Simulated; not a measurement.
# Sn2W2, PBE: a self-consistent calculation at fixed positions

Program: an electronic-structure code (development build), plane waves with its own PAW datasets. The cell is a known structure type with other elements put in, then strained and with its atoms displaced. It was generated, and needn't be a real material.

## Input

Lengths are in Å, energies in eV and positions fractional. Keys for the starting density, mixing and convergence are left out.

```yaml
crystal:
  lattice:
    - [3.973614, -0.027878, -0.01117]
    - [2.024251, -5.448341, 0.027432]
    - [0.011546, 0.025409, -4.017994]
  atoms:
    - { symbol: Sn, position: [0.407087, 0.207186, 0.750683] }
    - { symbol: Sn, position: [0.567324, 0.812871, 0.286124] }
    - { symbol: W, position: [0.18638, 0.707345, 0.726889] }
    - { symbol: W, position: [0.844657, 0.359789, 0.181766] }
kpoints:
  mp_grid: { grid: [5, 4, 5], shift: [0.5, 0.0, 0.5] }
magnetization:
  spin_polarized: false
scf:
  occupations: { method: fermi_dirac }
  lower_state_search: "off"
hamiltonian:
  pseudopotentials: { kind: paw }
  xc: pbe
basis:
  ecutwfc: 420
```

## Result

- Free energy: -32811.4968 eV per cell, -8202.8742 eV per atom (its zero depends on the PAW datasets)
- Energy extrapolated to zero smearing: -32811.3871 eV per cell
- Valence electrons: 56
- k-points at the start of the run: 51
- Spin: not polarised

Electrons near each atom are the smooth valence density's integral over a sphere (radii in Å: Sn 1.40, W 1.40). The spheres may overlap, only waves up to 11 Å⁻¹ are summed, and the values aren't ionic charges.

| Atom | Electrons |
|---|---|
| Sn 1 | 12.46 |
| Sn 2 | 12.64 |
| W 3 | 12.23 |
| W 4 | 12.25 |

Long-wave Fourier components of the smooth valence density, as its integral over the cell times exp(-iG·r), in electrons:

| h k l | d, Å | Re | Im |
|---|---|---|---|
| 0 1 0 | 5.434 | -2.75 | 1.73 |
| 0 0 1 | 4.018 | 0.40 | 1.02 |
| 1 1 0 | 3.749 | -4.57 | -3.38 |
| 1 0 0 | 3.715 | -8.21 | -2.20 |
| 0 1 -1 | 3.250 | -5.69 | -7.16 |
| 0 1 1 | 3.212 | 0.59 | -3.98 |
| 1 1 1 | 2.743 | -18.4 | 1.06 |
| 1 0 1 | 2.741 | 20.7 | 2.03 |
| 1 1 -1 | 2.739 | 20.8 | -5.11 |
| 0 2 0 | 2.717 | -18.2 | 4.41 |
| 1 0 -1 | 2.715 | -15.1 | 2.84 |
| 1 2 0 | 2.696 | -5.08 | 6.06 |
| 1 -1 0 | 2.659 | -9.92 | -1.04 |
| 0 2 -1 | 2.264 | -13.0 | 5.71 |

This state isn't known to be the ground state.
